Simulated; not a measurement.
# Ni2SrSb2, HSE06: a self-consistent calculation at fixed positions

Program: an electronic-structure code (development build), plane waves with its own PAW datasets. The cell is strained, with displaced atoms. It was generated, and needn't be a real material.

## Input

Lengths are in Å, energies in eV and positions fractional. Keys for the starting density, mixing and convergence are left out.

```yaml
crystal:
  lattice:
    - [0.013348, 4.472787, -0.005451]
    - [4.459473, 0.013348, 0.003453]
    - [2.232239, 2.249653, -5.410292]
  atoms:
    - { symbol: Ni, position: [0.652093, 0.334633, 0.510658], spin: 2.0 }
    - { symbol: Ni, position: [0.259273, 0.74408, 0.412873], spin: 2.0 }
    - { symbol: Sr, position: [0.959529, 0.991596, 0.983735] }
    - { symbol: Sb, position: [0.364275, 0.403185, 0.232798] }
    - { symbol: Sb, position: [0.634546, 0.661243, 0.742612] }
kpoints:
  mp_grid: { grid: [4, 4, 4], shift: [0, 0, 0] }
magnetization:
  spin_polarized: true
scf:
  occupations: { method: cold, width: 0.0187 }
hamiltonian:
  pseudopotentials: { kind: paw }
  xc: hse06
basis:
  ecutwfc: 420
```

## Result

- Free energy: -28201.0110 eV per cell, -5640.2022 eV per atom (its zero depends on the PAW datasets)
- Energy extrapolated to zero smearing: -28201.0109 eV per cell
- Valence electrons: 76
- k-points at the start of the run: 36
- Spin: collinear
- Total spin moment of the cell: about 1.3 μB

Electrons near each atom are the smooth valence density's integral over a sphere (radii in Å: Ni 1.38, Sr 1.40, Sb 1.40). The spheres may overlap, only waves up to 11 Å⁻¹ are summed, and the values aren't ionic charges. The spin moments are the program's own, from other spheres that don't overlap.

| Atom | Electrons | Spin moment, μB |
|---|---|---|
| Ni 1 | 17.59 | 0.92 |
| Ni 2 | 17.88 | 0.31 |
| Sr 3 | 8.07 | 0.00 |
| Sb 4 | 13.53 | 0.01 |
| Sb 5 | 13.33 | 0.01 |

Long-wave Fourier components of the smooth valence density, as the integral over the cell of the density times exp(-iG·r), in electrons:

| h k l | d, Å | Re | Im |
|---|---|---|---|
| 0 0 1 | 5.409 | -22.2 | -6.65 |
| 1 0 1 | 4.137 | -10.4 | 1.35 |
| 1 0 0 | 4.130 | -18.4 | -1.35 |
| 0 1 0 | 4.125 | -17.0 | 5.65 |
| 0 1 1 | 4.121 | 7.10 | 2.82 |
| 1 1 1 | 3.167 | -3.37 | -7.62 |
| 1 -1 0 | 3.149 | 3.12 | -6.60 |
| 1 0 2 | 2.811 | 19.3 | 8.46 |
| 0 1 -1 | 2.806 | 15.0 | -3.19 |
| 1 0 -1 | 2.804 | 32.3 | 0.40 |
| 0 1 2 | 2.802 | -5.32 | -4.21 |
| 1 1 2 | 2.734 | 25.1 | 12.7 |
| 1 1 0 | 2.733 | 28.5 | 2.34 |
| 1 -1 1 | 2.724 | 22.8 | 18.7 |

This state isn't known to be the ground state.
